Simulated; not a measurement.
# F12Sb2Mn, r2SCAN: a self-consistent calculation at fixed positions

Program: an electronic-structure code (development build), plane waves with its own PAW datasets. The cell is a slab in vacuum. It was generated, and needn't be a real material.

## Input

Lengths are in Å, energies in eV and positions fractional. Keys for the starting density, mixing and convergence are left out.

```yaml
crystal:
  lattice:
    - [5.514096, 0.0, 0.0]
    - [2.458747, 8.635687, 0.0]
    - [0.0, 0.0, 20.88032487]
  atoms:
    - { symbol: F, position: [0.541554, 0.526653, 0.53029499] }
    - { symbol: F, position: [0.109991, 0.382769, 0.54806755] }
    - { symbol: F, position: [0.539908, 0.816652, 0.53748995] }
    - { symbol: F, position: [0.089818, 0.097276, 0.54187166] }
    - { symbol: Sb, position: [0.401919, 0.69805, 0.59291821] }
    - { symbol: Sb, position: [0.220132, 0.196236, 0.48764657] }
    - { symbol: F, position: [0.877413, 0.920033, 0.43583626] }
    - { symbol: F, position: [0.30949, 0.054368, 0.42537826] }
    - { symbol: Mn, position: [0.578958, 0.491972, 0.43055233] }
    - { symbol: F, position: [0.843377, 0.616664, 0.42035563] }
    - { symbol: F, position: [0.329162, 0.349566, 0.43684768] }
    - { symbol: F, position: [0.115275, 0.734504, 0.54862266] }
    - { symbol: F, position: [0.539991, 0.167049, 0.53131096] }
    - { symbol: F, position: [0.263313, 0.682348, 0.40708179] }
    - { symbol: F, position: [0.883881, 0.289965, 0.45107508] }
kpoints:
  mp_grid: { grid: [4, 2, 1], shift: [0.5, 0.0, 0.0] }
magnetization:
  spin_polarized: false
scf:
  occupations: { method: fermi_dirac }
  lower_state_search: "off"
hamiltonian:
  pseudopotentials: { kind: paw }
  xc: r2scan
efield:
  axis: 3
  dipole_correction: true
  amplitude: -0.083
basis:
  ecutwfc: 500
```

## Result

- Free energy: -26609.6018 eV per cell, -1773.9735 eV per atom (its zero depends on the PAW datasets)
- Energy extrapolated to zero smearing: -26609.3579 eV per cell
- Valence electrons: 129
- k-points at the start of the run: 4
- Spin: not polarised

Electrons near each atom are the smooth valence density's integral over a sphere (radii in Å: F 0.96, Sb 1.40, Mn 1.40). The spheres may overlap, only waves up to 11 Å⁻¹ are summed, and the values aren't ionic charges.

| Atom | Electrons |
|---|---|
| F 1 | 6.73 |
| F 2 | 6.70 |
| F 3 | 6.74 |
| F 4 | 6.87 |
| Sb 5 | 13.68 |
| Sb 6 | 14.52 |
| F 7 | 6.38 |
| F 8 | 6.78 |
| Mn 9 | 13.78 |
| F 10 | 6.51 |
| F 11 | 6.76 |
| F 12 | 6.79 |
| F 13 | 6.73 |
| F 14 | 6.50 |
| F 15 | 6.75 |

Long-wave Fourier components of the smooth valence density, as the integral over the cell of the density times exp(-iG·r), in electrons:

| h k l | d, Å | Re | Im |
|---|---|---|---|
| 0 0 1 | 20.880 | -119 | -6.97 |
| 0 0 2 | 10.440 | 90.6 | 12.1 |
| 0 1 0 | 8.636 | -15.4 | -1.17 |
| 0 1 1 | 7.980 | 6.66 | 7.61 |
| 0 1 -1 | 7.980 | 19.4 | 0.52 |
| 0 0 3 | 6.960 | -52.6 | -13.8 |
| 0 1 2 | 6.654 | 4.49 | -17.8 |
| 0 1 -2 | 6.654 | -17.8 | -4.94 |
| 0 1 3 | 5.419 | -15.0 | 27.6 |
| 0 1 -3 | 5.419 | 11.8 | 11.6 |
| 1 0 0 | 5.303 | -14.9 | -23.4 |
| 0 0 4 | 5.220 | 14.4 | 11.0 |
| 1 1 0 | 5.198 | 8.17 | -18.7 |
| 1 0 1 | 5.140 | 17.8 | 18.4 |

This state isn't known to be the ground state. Spin polarisation was switched off, and a magnetic state may lie much lower.
